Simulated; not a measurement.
# ZrOs, LDA with spin-orbit coupling: a self-consistent calculation at fixed positions

Program: an electronic-structure code (development build), plane waves with its own PAW datasets. The cell matches entry 1523503 of the Crystallography Open Database, at 0.963 times its volume per atom.

## Input

Lengths are in Å, energies in eV and positions fractional. Keys for the starting density, mixing and convergence are left out.

```yaml
crystal:
  lattice:
    - [3.2217193, 0.0, 0.0]
    - [0.0, 3.2217193, 0.0]
    - [0.0, 0.0, 3.2217193]
  atoms:
    - { symbol: Zr, position: [0.5, 0.5, 0.5] }
    - { symbol: Os, position: [0.0, 0.0, 0.0], spin: 2, spin_axis: [0.0, 0.0, 1.0] }
kpoints:
  mp_grid: { grid: [6, 6, 6], shift: [0.5, 0.5, 0.5] }
magnetization:
  noncollinear: true
  spin_orbit: true
scf:
  occupations: { method: fermi_dirac }
hamiltonian:
  pseudopotentials: { kind: paw_fr }
  xc: lda
basis:
  ecutwfc: 420
```

## Result

- Free energy: -15225.9844 eV per cell, -7612.9922 eV per atom (its zero depends on the PAW datasets)
- Energy extrapolated to zero smearing: -15225.9692 eV per cell
- Valence electrons: 28
- k-points at the start of the run: 18
- Spin: spinor wavefunctions, with every site's spin moment under 0.01 μB

Electrons near each atom are the smooth valence density's integral over a sphere (radii in Å: Zr 1.40, Os 1.40). The spheres may overlap, only waves up to 11 Å⁻¹ are summed, and the values aren't ionic charges.

| Atom | Electrons |
|---|---|
| Zr 1 | 10.39 |
| Os 2 | 15.00 |

Long-wave Fourier components of the smooth valence density, as its integral over the cell times exp(-iG·r), in electrons:

| h k l | d, Å | Re | Im |
|---|---|---|---|
| 0 0 1 | 3.222 | 3.32 | 0.00 |
| 0 1 0 | 3.222 | 3.32 | 0.00 |
| 1 0 0 | 3.222 | 3.32 | 0.00 |
| 0 1 1 | 2.278 | 10.3 | 0.00 |
| 0 1 -1 | 2.278 | 10.3 | 0.00 |
| 1 0 1 | 2.278 | 10.3 | 0.00 |
| 1 0 -1 | 2.278 | 10.3 | 0.00 |
| 1 1 0 | 2.278 | 10.3 | 0.00 |
| 1 -1 0 | 2.278 | 10.3 | 0.00 |
| 1 1 1 | 1.860 | 1.65 | 0.00 |
| 1 1 -1 | 1.860 | 1.65 | 0.00 |
| 1 -1 1 | 1.860 | 1.65 | 0.00 |
| 1 -1 -1 | 1.860 | 1.65 | 0.00 |
| 0 0 2 | 1.611 | 4.87 | 0.00 |

This state isn't known to be the ground state.
